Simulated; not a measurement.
# O6V2Sm2, PBE: a self-consistent calculation at fixed positions

Program: an electronic-structure code (development build), plane waves with its own PAW datasets. The cell matches entry 4124860 of the Crystallography Open Database, at 0.989 times its volume per atom.

## Input

Lengths are in Å, energies in eV and positions fractional. Keys for the starting density, mixing and convergence are left out.

```yaml
crystal:
  lattice:
    - [7.75153817, 0.0, 0.0]
    - [0.0, 3.87576909, 0.0]
    - [0.0, 0.0, 3.87576909]
  atoms:
    - { symbol: O, position: [0.25, 0.5, 0.0] }
    - { symbol: O, position: [0.75, 0.5, 0.0] }
    - { symbol: O, position: [0.0, 0.5, 0.5] }
    - { symbol: O, position: [0.5, 0.5, 0.5] }
    - { symbol: O, position: [0.25, 0.0, 0.5] }
    - { symbol: O, position: [0.75, 0.0, 0.5] }
    - { symbol: V, position: [0.25, 0.5, 0.5], spin: 2.0 }
    - { symbol: V, position: [0.75, 0.5, 0.5], spin: -2.0 }
    - { symbol: Sm, position: [0.0, 0.0, 0.0], spin: 5.0 }
    - { symbol: Sm, position: [0.5, 0.0, 0.0], spin: -5.0 }
kpoints:
  mp_grid: { grid: [3, 5, 5], shift: [0.5, 0.0, 0.0] }
magnetization:
  spin_polarized: true
scf:
  occupations: { method: fermi_dirac, width: 0.0728 }
hamiltonian:
  pseudopotentials: { kind: paw }
  xc: pbe
basis:
  ecutwfc: 420
```

## Result

- Free energy: -25731.5949 eV per cell, -2573.1595 eV per atom (its zero depends on the PAW datasets)
- Energy extrapolated to zero smearing: -25731.4264 eV per cell
- Valence electrons: 94
- k-points at the start of the run: 12
- Spin: collinear
- Total spin moment of the cell: about 0.0 μB

Electrons near each atom are the smooth valence density's integral over a sphere (radii in Å: O 0.95, V 1.40, Sm 1.40). The spheres may overlap, only waves up to 11 Å⁻¹ are summed, and the values aren't ionic charges. The spin moments are the program's own, from other spheres that don't overlap.

| Atom | Electrons | Spin moment, μB |
|---|---|---|
| O 1 | 5.73 | -0.01 |
| O 2 | 5.73 | 0.01 |
| O 3 | 5.73 | -0.02 |
| O 4 | 5.73 | 0.02 |
| O 5 | 5.73 | -0.01 |
| O 6 | 5.73 | 0.01 |
| V 7 | 13.42 | 0.78 |
| V 8 | 13.42 | -0.78 |
| Sm 9 | 13.66 | 5.48 |
| Sm 10 | 13.66 | -5.48 |

Long-wave Fourier components of the smooth valence density, as the integral over the cell of the density times exp(-iG·r), in electrons:

| h k l | d, Å | Re | Im |
|---|---|---|---|
| 0 0 1 | 3.876 | -8.00 | 0.00 |
| 0 1 0 | 3.876 | -8.00 | 0.00 |
| 2 0 0 | 3.876 | -7.96 | 0.00 |
| 0 1 1 | 2.741 | 22.9 | 0.00 |
| 0 1 -1 | 2.741 | 22.9 | 0.00 |
| 2 0 1 | 2.741 | 22.9 | 0.00 |
| 2 0 -1 | 2.741 | 22.9 | 0.00 |
| 2 1 0 | 2.741 | 22.9 | 0.00 |
| 2 -1 0 | 2.741 | 22.9 | 0.00 |
| 2 1 1 | 2.238 | 20.6 | 0.00 |
| 2 1 -1 | 2.238 | 20.6 | 0.00 |
| 2 -1 1 | 2.238 | 20.6 | 0.00 |
| 2 -1 -1 | 2.238 | 20.6 | 0.00 |
| 0 0 2 | 1.938 | 38.0 | 0.00 |

A later search on this cell and these settings reached a state 2.6 meV per atom lower, so the state above isn't the ground state. An open f shell has many self-consistent states, and a run often ends in a higher one.
